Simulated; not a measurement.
# C6Cd6B2, PBE: a self-consistent calculation at fixed positions

Program: an electronic-structure code (development build), plane waves with its own PAW datasets. The cell is a known structure type with other elements put in, then strained and with its atoms displaced. It was generated, and needn't be a real material.

## Input

Lengths are in Å, energies in eV and positions fractional. Keys for the starting density, mixing and convergence are left out.

```yaml
crystal:
  lattice:
    - [2.500645, 2.536088, -0.004541]
    - [2.509586, -2.544973, -0.002671]
    - [0.022703, 0.005847, -15.767131]
  atoms:
    - { symbol: C, position: [0.586694, 0.396632, 0.750561] }
    - { symbol: C, position: [0.398412, 0.597553, 0.248708] }
    - { symbol: Cd, position: [0.589513, 0.41929, 0.603174] }
    - { symbol: Cd, position: [0.429571, 0.579825, 0.106221] }
    - { symbol: Cd, position: [0.408922, 0.583133, 0.396437] }
    - { symbol: Cd, position: [0.59277, 0.400146, 0.897177] }
    - { symbol: C, position: [0.098817, 0.911477, 0.587421] }
    - { symbol: C, position: [0.908044, 0.113861, 0.090083] }
    - { symbol: C, position: [0.907654, 0.114223, 0.414614] }
    - { symbol: C, position: [0.082648, 0.894124, 0.909022] }
    - { symbol: B, position: [0.001832, 0.997979, 0.496497] }
    - { symbol: B, position: [0.010044, 0.01471, 0.99786] }
    - { symbol: Cd, position: [0.091298, 0.917888, 0.751149] }
    - { symbol: Cd, position: [0.915466, 0.094474, 0.250283] }
kpoints:
  mp_grid: { grid: [5, 5, 2], shift: [0.0, 0.0, 0.0] }
magnetization:
  spin_polarized: false
scf:
  occupations: { method: fermi_dirac }
  lower_state_search: "off"
hamiltonian:
  pseudopotentials: { kind: paw }
  xc: pbe
basis:
  ecutwfc: 420
```

## Result

- Free energy: -51325.4275 eV per cell, -3666.1020 eV per atom (its zero depends on the PAW datasets)
- Energy extrapolated to zero smearing: -51325.3044 eV per cell
- Valence electrons: 150
- k-points at the start of the run: 26
- Spin: not polarised

Electrons near each atom are the smooth valence density's integral over a sphere (radii in Å: C 1.06, Cd 1.40, B 1.15). The spheres may overlap, only waves up to 11 Å⁻¹ are summed, and the values aren't ionic charges.

| Atom | Electrons |
|---|---|
| C 1 | 3.39 |
| C 2 | 3.41 |
| Cd 3 | 18.70 |
| Cd 4 | 18.75 |
| Cd 5 | 18.71 |
| Cd 6 | 18.72 |
| C 7 | 3.70 |
| C 8 | 3.67 |
| C 9 | 3.85 |
| C 10 | 3.74 |
| B 11 | 3.66 |
| B 12 | 3.39 |
| Cd 13 | 18.68 |
| Cd 14 | 18.68 |

Long-wave Fourier components of the smooth valence density, as its integral over the cell times exp(-iG·r), in electrons:

| h k l | d, Å | Re | Im |
|---|---|---|---|
| 0 0 1 | 15.767 | -0.13 | -0.34 |
| 0 0 2 | 7.883 | -13.4 | 0.29 |
| 0 0 3 | 5.256 | -1.61 | 0.40 |
| 0 0 4 | 3.942 | -20.4 | 0.87 |
| 0 1 0 | 3.574 | -18.0 | -3.06 |
| 1 0 0 | 3.561 | -17.4 | 0.87 |
| 0 1 1 | 3.487 | 2.98 | 0.32 |
| 0 1 -1 | 3.484 | -1.87 | -2.97 |
| 1 0 1 | 3.476 | -3.12 | 2.00 |
| 1 0 -1 | 3.472 | 2.30 | 1.25 |
| 0 1 2 | 3.257 | -25.1 | 1.30 |
| 0 1 -2 | 3.253 | -26.9 | -1.40 |
| 1 0 2 | 3.249 | -24.5 | 3.02 |
| 1 0 -2 | 3.242 | -26.8 | -0.21 |

This state isn't known to be the ground state.
